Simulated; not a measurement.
# Ni3Cr, PBE: a self-consistent calculation at fixed positions

Program: an electronic-structure code (development build), plane waves with its own PAW datasets. The cell is a known structure type with other elements put in, at an estimated volume. It was generated, and needn't be a real material.

## Input

Lengths are in Å, energies in eV and positions fractional. Keys for the starting density, mixing and convergence are left out.

```yaml
crystal:
  lattice:
    - [3.560809, 0.0, 0.0]
    - [0.0, 3.560809, 0.0]
    - [0.0, 0.0, 3.560809]
  atoms:
    - { symbol: Ni, position: [0.0, 0.5, 0.5], spin: 1.76, spin_axis: [0.22405, 0.66384, -0.71352] }
    - { symbol: Ni, position: [0.5, 0.0, 0.5], spin: 1.76, spin_axis: [0.27351, -0.9395, 0.20625] }
    - { symbol: Ni, position: [0.5, 0.5, 0.0], spin: 1.76, spin_axis: [-0.23061, 0.05204, 0.97165] }
    - { symbol: Cr, position: [0.0, 0.0, 0.0], spin: 2.64, spin_axis: [0.88739, -0.42866, 0.16967] }
kpoints:
  mp_grid: { grid: [5, 5, 5], shift: [0.5, 0.5, 0.5] }
magnetization:
  noncollinear: true
  spin_orbit: false
scf:
  occupations: { method: fermi_dirac }
hamiltonian:
  pseudopotentials: { kind: paw }
  xc: pbe
basis:
  ecutwfc: 420
```

## Result

The moments were held by a constraint that the input above leaves out: spin_locking {"lock_directions": true}.

- Free energy: -20897.0102 eV per cell, -5224.2526 eV per atom (its zero depends on the PAW datasets)
- Energy extrapolated to zero smearing: -20896.9353 eV per cell
- Valence electrons: 68
- k-points at the start of the run: 27
- Spin: spinor wavefunctions
- Total spin moment of the cell: about (2.0, -0.9, 0.4) μB

Electrons near each atom are the smooth valence density's integral over a sphere (radii in Å: Ni 1.38, Cr 1.40). The spheres may overlap, only waves up to 11 Å⁻¹ are summed, and the values aren't ionic charges. The spin moments are the program's own, under a smooth weight round each atom that overlaps its neighbours', so an atom can show some of a neighbour's spin and they needn't add up to the total.

| Atom | Electrons | Spin moment (x, y, z), μB |
|---|---|---|
| Ni 1 | 18.00 | 0.03, -0.01, 0.00 |
| Ni 2 | 18.00 | 0.03, -0.01, 0.01 |
| Ni 3 | 18.00 | 0.03, -0.01, 0.01 |
| Cr 4 | 13.64 | 1.79, -0.86, 0.34 |

Long-wave Fourier components of the smooth valence density, as its integral over the cell times exp(-iG·r), in electrons:

| h k l | d, Å | Re | Im |
|---|---|---|---|
| 0 0 1 | 3.561 | -4.28 | 0.00 |
| 0 1 0 | 3.561 | -4.28 | 0.00 |
| 1 0 0 | 3.561 | -4.28 | 0.00 |
| 0 1 1 | 2.518 | -4.14 | 0.00 |
| 0 1 -1 | 2.518 | -4.14 | 0.00 |
| 1 0 1 | 2.518 | -4.14 | 0.00 |
| 1 0 -1 | 2.518 | -4.14 | 0.00 |
| 1 1 0 | 2.518 | -4.14 | 0.00 |
| 1 -1 0 | 2.518 | -4.14 | 0.00 |
| 1 1 1 | 2.056 | 38.7 | 0.00 |
| 1 1 -1 | 2.056 | 38.7 | 0.00 |
| 1 -1 1 | 2.056 | 38.7 | 0.00 |
| 1 -1 -1 | 2.056 | 38.7 | 0.00 |
| 0 0 2 | 1.780 | 33.9 | 0.00 |
